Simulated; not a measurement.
# W2Si4LiP2Ni2, PBE: a self-consistent calculation at fixed positions

Program: an electronic-structure code (development build), plane waves with its own PAW datasets. The cell is a stack of two films. It was generated, and needn't be a real material.

## Input

Lengths are in Å, energies in eV and positions fractional. Keys for the starting density, mixing and convergence are left out.

```yaml
crystal:
  lattice:
    - [3.506971, -0.066891, 0.017374]
    - [1.665022, 4.453119, 0.049571]
    - [0.050981, 0.090712, 10.748311]
  atoms:
    - { symbol: W, position: [0.902017, 0.039433, 0.127064] }
    - { symbol: W, position: [0.787287, 0.322276, 0.373795] }
    - { symbol: Si, position: [0.204861, 0.463724, 0.204957] }
    - { symbol: Si, position: [0.077073, 0.767447, 0.453345] }
    - { symbol: Si, position: [0.694474, 0.596811, 0.038738] }
    - { symbol: Si, position: [0.498965, 0.895008, 0.283424] }
    - { symbol: Li, position: [0.54552, 0.49417, 0.673452] }
    - { symbol: P, position: [0.198934, 0.172258, 0.828302] }
    - { symbol: P, position: [0.982078, 0.575457, 0.910844] }
    - { symbol: Ni, position: [0.835698, 0.928066, 0.769344] }
    - { symbol: Ni, position: [0.252426, 0.075079, 0.566033] }
kpoints:
  mp_grid: { grid: [5, 4, 2], shift: [0.0, 0.0, 0.5] }
magnetization:
  spin_polarized: false
scf:
  occupations: { method: fermi_dirac }
  lower_state_search: "off"
hamiltonian:
  pseudopotentials: { kind: paw }
  xc: pbe
basis:
  ecutwfc: 420
```

## Result

- Free energy: -36703.0207 eV per cell, -3336.6382 eV per atom (its zero depends on the PAW datasets)
- Energy extrapolated to zero smearing: -36702.9277 eV per cell
- Valence electrons: 93
- k-points at the start of the run: 20
- Spin: not polarised

Electrons near each atom are the smooth valence density's integral over a sphere (radii in Å: W 1.40, Si 1.40, Li 1.40, P 1.39, Ni 1.38). The spheres may overlap, only waves up to 11 Å⁻¹ are summed, and the values aren't ionic charges.

| Atom | Electrons |
|---|---|
| W 1 | 12.48 |
| W 2 | 12.42 |
| Si 3 | 3.74 |
| Si 4 | 3.50 |
| Si 5 | 4.42 |
| Si 6 | 3.79 |
| Li 7 | 2.64 |
| P 8 | 4.99 |
| P 9 | 5.64 |
| Ni 10 | 18.00 |
| Ni 11 | 17.51 |

Long-wave Fourier components of the smooth valence density, as its integral over the cell times exp(-iG·r), in electrons:

| h k l | d, Å | Re | Im |
|---|---|---|---|
| 0 0 1 | 10.747 | -8.91 | 5.67 |
| 0 0 2 | 5.373 | -7.23 | -3.95 |
| 0 1 0 | 4.484 | 27.9 | -9.03 |
| 0 1 1 | 4.164 | -13.2 | 24.6 |
| 0 1 -1 | 4.112 | 3.90 | -3.60 |
| 0 0 3 | 3.582 | -10.9 | -9.61 |
| 0 1 2 | 3.473 | -6.56 | -23.0 |
| 0 1 -2 | 3.413 | -4.14 | 8.27 |
| 1 0 0 | 3.308 | 16.4 | 8.87 |
| 1 1 0 | 3.222 | 5.35 | -1.78 |
| 1 0 1 | 3.165 | 8.27 | 14.4 |
| 1 0 -1 | 3.159 | 3.57 | 10.8 |
| 1 1 1 | 3.100 | -5.88 | 7.03 |
| 1 1 -1 | 3.073 | 11.5 | 26.3 |

This state isn't known to be the ground state.
